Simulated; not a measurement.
# Nb2I4S4, r2SCAN: a self-consistent calculation at fixed positions

Program: an electronic-structure code (development build), plane waves with its own PAW datasets. The cell is a known structure type with other elements put in, then strained and with its atoms displaced. It was generated, and needn't be a real material.

## Input

Lengths are in Å, energies in eV and positions fractional. Keys for the starting density, mixing and convergence are left out.

```yaml
crystal:
  lattice:
    - [7.21813, 0.088433, 0.062871]
    - [3.531564, -6.065581, 0.013452]
    - [2.790407, 0.014694, -6.911358]
  atoms:
    - { symbol: Nb, position: [0.112699, 0.743174, 0.041278] }
    - { symbol: Nb, position: [0.872194, 0.254294, 0.996135] }
    - { symbol: I, position: [0.003275, 0.568042, 0.790869] }
    - { symbol: I, position: [0.462823, 0.615924, 0.23523] }
    - { symbol: I, position: [0.036441, 0.408663, 0.193626] }
    - { symbol: I, position: [0.577376, 0.419119, 0.740333] }
    - { symbol: S, position: [0.906125, 0.009596, 0.283163] }
    - { symbol: S, position: [0.139486, 0.005486, 0.642285] }
    - { symbol: S, position: [0.657645, 0.963142, 0.129716] }
    - { symbol: S, position: [0.347902, 0.001378, 0.891493] }
kpoints:
  mp_grid: { grid: [3, 3, 3], shift: [0.0, 0.5, 0.0] }
magnetization:
  spin_polarized: false
scf:
  occupations: { method: fermi_dirac }
  lower_state_search: "off"
hamiltonian:
  pseudopotentials: { kind: paw }
  xc: r2scan
basis:
  ecutwfc: 500
```

## Result

- Free energy: -42863.9734 eV per cell, -4286.3973 eV per atom (its zero depends on the PAW datasets)
- Energy extrapolated to zero smearing: -42863.8803 eV per cell
- Valence electrons: 118
- k-points at the start of the run: 14
- Spin: not polarised

Electrons near each atom are the smooth valence density's integral over a sphere (radii in Å: Nb 1.40, I 1.40, S 1.32). The spheres may overlap, only waves up to 11 Å⁻¹ are summed, and the values aren't ionic charges.

| Atom | Electrons |
|---|---|
| Nb 1 | 11.14 |
| Nb 2 | 11.04 |
| I 3 | 15.13 |
| I 4 | 15.06 |
| I 5 | 15.20 |
| I 6 | 15.05 |
| S 7 | 5.33 |
| S 8 | 4.93 |
| S 9 | 5.02 |
| S 10 | 4.98 |

Long-wave Fourier components of the smooth valence density, as the integral over the cell of the density times exp(-iG·r), in electrons:

| h k l | d, Å | Re | Im |
|---|---|---|---|
| 0 0 1 | 6.935 | 34.7 | -3.47 |
| 0 1 0 | 6.108 | -30.7 | 1.33 |
| 1 0 0 | 5.948 | 18.6 | -0.33 |
| 1 1 0 | 5.823 | 15.2 | -6.34 |
| 1 0 1 | 5.468 | 12.1 | -0.67 |
| 1 1 1 | 5.390 | -6.58 | 0.33 |
| 0 1 1 | 4.596 | 1.21 | -3.43 |
| 0 1 -1 | 4.571 | -11.6 | 4.58 |
| 1 0 -1 | 3.933 | 18.1 | 1.14 |
| 1 1 -1 | 3.888 | 4.43 | 0.96 |
| 2 1 1 | 3.580 | 0.17 | 1.53 |
| 1 0 2 | 3.531 | 7.91 | -3.33 |
| 1 -1 0 | 3.522 | -14.6 | 2.94 |
| 1 1 2 | 3.515 | 1.25 | -2.00 |

This state isn't known to be the ground state.
